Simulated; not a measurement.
# Ga8Er2V4, PBE: a self-consistent calculation at fixed positions

Program: an electronic-structure code (development build), plane waves with its own PAW datasets. The cell is a slab in vacuum. It was generated, and needn't be a real material.

## Input

Lengths are in Å, energies in eV and positions fractional. Keys for the starting density, mixing and convergence are left out.

```yaml
crystal:
  lattice:
    - [8.324709, 0.0, 0.0]
    - [1.008241, -5.249246, 0.0]
    - [0.0, 0.0, 14.902515]
  atoms:
    - { symbol: Ga, position: [0.912672, 0.161953, 0.041063] }
    - { symbol: Ga, position: [0.425165, 0.859779, 0.201495] }
    - { symbol: Ga, position: [0.116888, 0.454923, 0.098681] }
    - { symbol: Ga, position: [0.690247, 0.041269, 0.263532] }
    - { symbol: Ga, position: [0.613983, 0.431828, 0.136444] }
    - { symbol: Ga, position: [0.168892, 0.949773, 0.291678] }
    - { symbol: Ga, position: [0.417805, 0.083686, 0.062254] }
    - { symbol: Ga, position: [0.963576, 0.709176, 0.255058] }
    - { symbol: Er, position: [0.743861, 0.856182, 0.088907] }
    - { symbol: Er, position: [0.328912, 0.405824, 0.260794] }
    - { symbol: V, position: [0.417661, 0.634761, 0.046781] }
    - { symbol: V, position: [0.932733, 0.273458, 0.234113] }
    - { symbol: V, position: [0.143196, 0.97581, 0.124896] }
    - { symbol: V, position: [0.692797, 0.580451, 0.301329] }
kpoints:
  mp_grid: { grid: [3, 4, 1], shift: [0.0, 0.5, 0.0] }
magnetization:
  spin_polarized: false
scf:
  occupations: { method: fermi_dirac }
  lower_state_search: "off"
hamiltonian:
  pseudopotentials: { kind: paw }
  xc: pbe
basis:
  ecutwfc: 420
```

## Result

- Free energy: -66079.5777 eV per cell, -4719.9698 eV per atom (its zero depends on the PAW datasets)
- Energy extrapolated to zero smearing: -66078.8252 eV per cell
- Valence electrons: 200
- k-points at the start of the run: 6
- Spin: not polarised

Electrons near each atom are the smooth valence density's integral over a sphere (radii in Å: Ga 1.40, Er 1.40, V 1.40). The spheres may overlap, only waves up to 11 Å⁻¹ are summed, and the values aren't ionic charges.

| Atom | Electrons |
|---|---|
| Ga 1 | 12.17 |
| Ga 2 | 12.42 |
| Ga 3 | 12.04 |
| Ga 4 | 12.19 |
| Ga 5 | 12.37 |
| Ga 6 | 12.29 |
| Ga 7 | 12.25 |
| Ga 8 | 12.30 |
| Er 9 | 20.20 |
| Er 10 | 20.03 |
| V 11 | 12.14 |
| V 12 | 12.20 |
| V 13 | 12.29 |
| V 14 | 12.00 |

Long-wave Fourier components of the smooth valence density, as its integral over the cell times exp(-iG·r), in electrons:

| h k l | d, Å | Re | Im |
|---|---|---|---|
| 0 0 1 | 14.902 | 77.1 | -145 |
| 1 0 0 | 8.175 | -4.39 | 1.34 |
| 0 0 2 | 7.451 | -45.7 | -65.4 |
| 1 0 1 | 7.168 | -6.20 | 3.39 |
| 1 0 -1 | 7.168 | -4.73 | 1.07 |
| 1 0 2 | 5.507 | -2.97 | 9.81 |
| 1 0 -2 | 5.507 | -5.56 | -0.37 |
| 0 1 0 | 5.249 | 9.42 | 5.61 |
| 0 0 3 | 4.968 | 9.01 | 2.00 |
| 0 1 1 | 4.951 | 17.0 | -1.28 |
| 0 1 -1 | 4.951 | 7.07 | 2.72 |
| 1 1 0 | 4.853 | 1.61 | -3.62 |
| 1 1 1 | 4.614 | -1.13 | -3.77 |
| 1 1 -1 | 4.614 | -0.38 | -3.66 |

This state isn't known to be the ground state.
